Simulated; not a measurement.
# RuNaO2, a composed functional: a self-consistent calculation at fixed positions

Program: an electronic-structure code (development build), plane waves with its own PAW datasets. The cell is strained, with displaced atoms. It was generated, and needn't be a real material.

## Input

Lengths are in Å, energies in eV and positions fractional. Keys for the starting density, mixing and convergence are left out.

```yaml
crystal:
  lattice:
    - [1.566721, 2.591737, -0.001302]
    - [-1.471123, 2.536543, 0.014247]
    - [-0.060187, -1.695811, 5.481484]
  atoms:
    - { symbol: Ru, position: [0.495579, 0.45319, 0.487302] }
    - { symbol: Na, position: [0.070605, 0.954285, 0.017437] }
    - { symbol: O, position: [0.193684, 0.225672, 0.71902] }
    - { symbol: O, position: [0.805421, 0.722916, 0.314586] }
kpoints:
  mp_grid: { grid: [7, 7, 4], shift: [0.5, 0.5, 0.0] }
magnetization:
  spin_polarized: false
scf:
  occupations: { method: fermi_dirac }
  lower_state_search: "off"
hamiltonian:
  pseudopotentials: { kind: paw }
  xc: { exchange: { b88: 0.15, rpw86: 0.85 }, correlation: pbe }
basis:
  ecutwfc: 420
```

## Result

- Free energy: -8555.7895 eV per cell, -2138.9474 eV per atom (its zero depends on the PAW datasets)
- Energy extrapolated to zero smearing: -8555.7237 eV per cell
- Valence electrons: 37
- k-points at the start of the run: 99
- Spin: not polarised

Electrons near each atom are the smooth valence density's integral over a sphere (radii in Å: Ru 1.40, Na 1.40, O 0.95). The spheres may overlap, only waves up to 11 Å⁻¹ are summed, and the values aren't ionic charges.

| Atom | Electrons |
|---|---|
| Ru 1 | 15.65 |
| Na 2 | 8.54 |
| O 3 | 5.67 |
| O 4 | 5.82 |

Long-wave Fourier components of the smooth valence density, as the integral over the cell of the density times exp(-iG·r), in electrons:

| h k l | d, Å | Re | Im |
|---|---|---|---|
| 0 0 1 | 5.486 | -8.73 | -1.55 |
| 0 0 2 | 2.743 | 8.03 | 1.50 |
| 1 0 0 | 2.619 | 0.03 | -2.95 |
| 0 1 0 | 2.545 | -1.95 | -0.63 |
| 1 0 -1 | 2.532 | 6.13 | -3.33 |
| 1 1 -1 | 2.530 | -2.04 | -2.32 |
| 1 1 0 | 2.451 | 6.27 | 0.35 |
| 0 1 -1 | 2.446 | 6.18 | 2.07 |
| 1 0 1 | 2.225 | 17.2 | -2.83 |
| 0 1 1 | 2.192 | 18.3 | 3.84 |
| 1 1 -2 | 2.170 | 18.2 | 3.79 |
| 1 0 -2 | 2.073 | 0.61 | -0.08 |
| 1 1 1 | 2.027 | 3.33 | -3.53 |
| 0 1 -2 | 2.015 | 2.03 | 3.05 |

This state isn't known to be the ground state.
